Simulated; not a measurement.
# Al4Br4O8, a composed functional: a self-consistent calculation at fixed positions

Program: an electronic-structure code (development build), plane waves with its own PAW datasets. The cell is a known structure type with other elements put in, at an estimated volume, with no exact symmetry. It was generated, and needn't be a real material.

## Input

Lengths are in Å, energies in eV and positions fractional. Keys for the starting density, mixing and convergence are left out.

```yaml
crystal:
  lattice:
    - [6.11881579, 0.11858983, -0.00178068]
    - [0.11858983, 6.20555225, 0.14043848]
    - [-0.00216831, 0.17099874, 7.3646505]
  atoms:
    - { symbol: Al, position: [0.182902, 0.19645, 0.018951] }
    - { symbol: Al, position: [0.319439, 0.68135, 0.264111] }
    - { symbol: Al, position: [0.843266, 0.833465, 0.504636] }
    - { symbol: Al, position: [0.647872, 0.304502, 0.751163] }
    - { symbol: Br, position: [0.811112, 0.786962, 0.004163] }
    - { symbol: Br, position: [0.675416, 0.338773, 0.248447] }
    - { symbol: Br, position: [0.16755, 0.19327, 0.46693] }
    - { symbol: Br, position: [0.307247, 0.699941, 0.757645] }
    - { symbol: O, position: [0.226701, 0.854821, 0.031585] }
    - { symbol: O, position: [0.654564, 0.715018, 0.286318] }
    - { symbol: O, position: [0.805545, 0.150736, 0.537588] }
    - { symbol: O, position: [0.336669, 0.273545, 0.743547] }
    - { symbol: O, position: [0.727526, 0.627688, 0.739815] }
    - { symbol: O, position: [0.170211, 0.771455, 0.459362] }
    - { symbol: O, position: [0.322597, 0.316472, 0.223817] }
    - { symbol: O, position: [0.848515, 0.229387, 0.979864] }
kpoints:
  mp_grid: { grid: [3, 3, 3], shift: [0.0, 0.5, 0.5] }
magnetization:
  spin_polarized: false
scf:
  occupations: { method: fermi_dirac, width: 0.01 }
  lower_state_search: "off"
hamiltonian:
  pseudopotentials: { kind: paw }
  xc: { exchange: r2scan, correlation: pbe }
basis:
  ecutwfc: 500
```

## Result

- Free energy: -17867.5331 eV per cell, -1116.7208 eV per atom (its zero depends on the PAW datasets)
- Energy extrapolated to zero smearing: -17867.5303 eV per cell
- Valence electrons: 88
- k-points at the start of the run: 14
- Spin: not polarised

Electrons near each atom are the smooth valence density's integral over a sphere (radii in Å: Al 1.40, Br 1.40, O 0.95). The spheres may overlap, only waves up to 11 Å⁻¹ are summed, and the values aren't ionic charges.

| Atom | Electrons |
|---|---|
| Al 1 | 1.96 |
| Al 2 | 2.31 |
| Al 3 | 1.86 |
| Al 4 | 2.09 |
| Br 5 | 5.83 |
| Br 6 | 5.95 |
| Br 7 | 5.94 |
| Br 8 | 5.84 |
| O 9 | 5.55 |
| O 10 | 5.54 |
| O 11 | 5.58 |
| O 12 | 5.57 |
| O 13 | 5.52 |
| O 14 | 5.68 |
| O 15 | 5.60 |
| O 16 | 5.55 |

Long-wave Fourier components of the smooth valence density, as its integral over the cell times exp(-iG·r), in electrons:

| h k l | d, Å | Re | Im |
|---|---|---|---|
| 0 0 1 | 7.359 | -0.44 | -1.71 |
| 0 1 0 | 6.197 | -1.32 | -0.67 |
| 1 0 0 | 6.115 | -0.34 | -0.44 |
| 0 1 1 | 4.851 | -2.14 | 2.27 |
| 1 0 -1 | 4.708 | -1.45 | 1.84 |
| 1 0 1 | 4.699 | -0.01 | 4.64 |
| 0 1 -1 | 4.637 | 1.11 | 3.38 |
| 1 1 0 | 4.439 | 8.23 | -3.44 |
| 1 -1 0 | 4.271 | 7.89 | -3.44 |
| 1 1 1 | 3.855 | -1.00 | -2.59 |
| 1 1 -1 | 3.749 | -0.43 | -2.07 |
| 1 -1 -1 | 3.748 | -0.22 | -0.53 |
| 0 0 2 | 3.679 | -1.20 | 0.75 |
| 1 -1 1 | 3.643 | -1.73 | -4.40 |

This state isn't known to be the ground state.
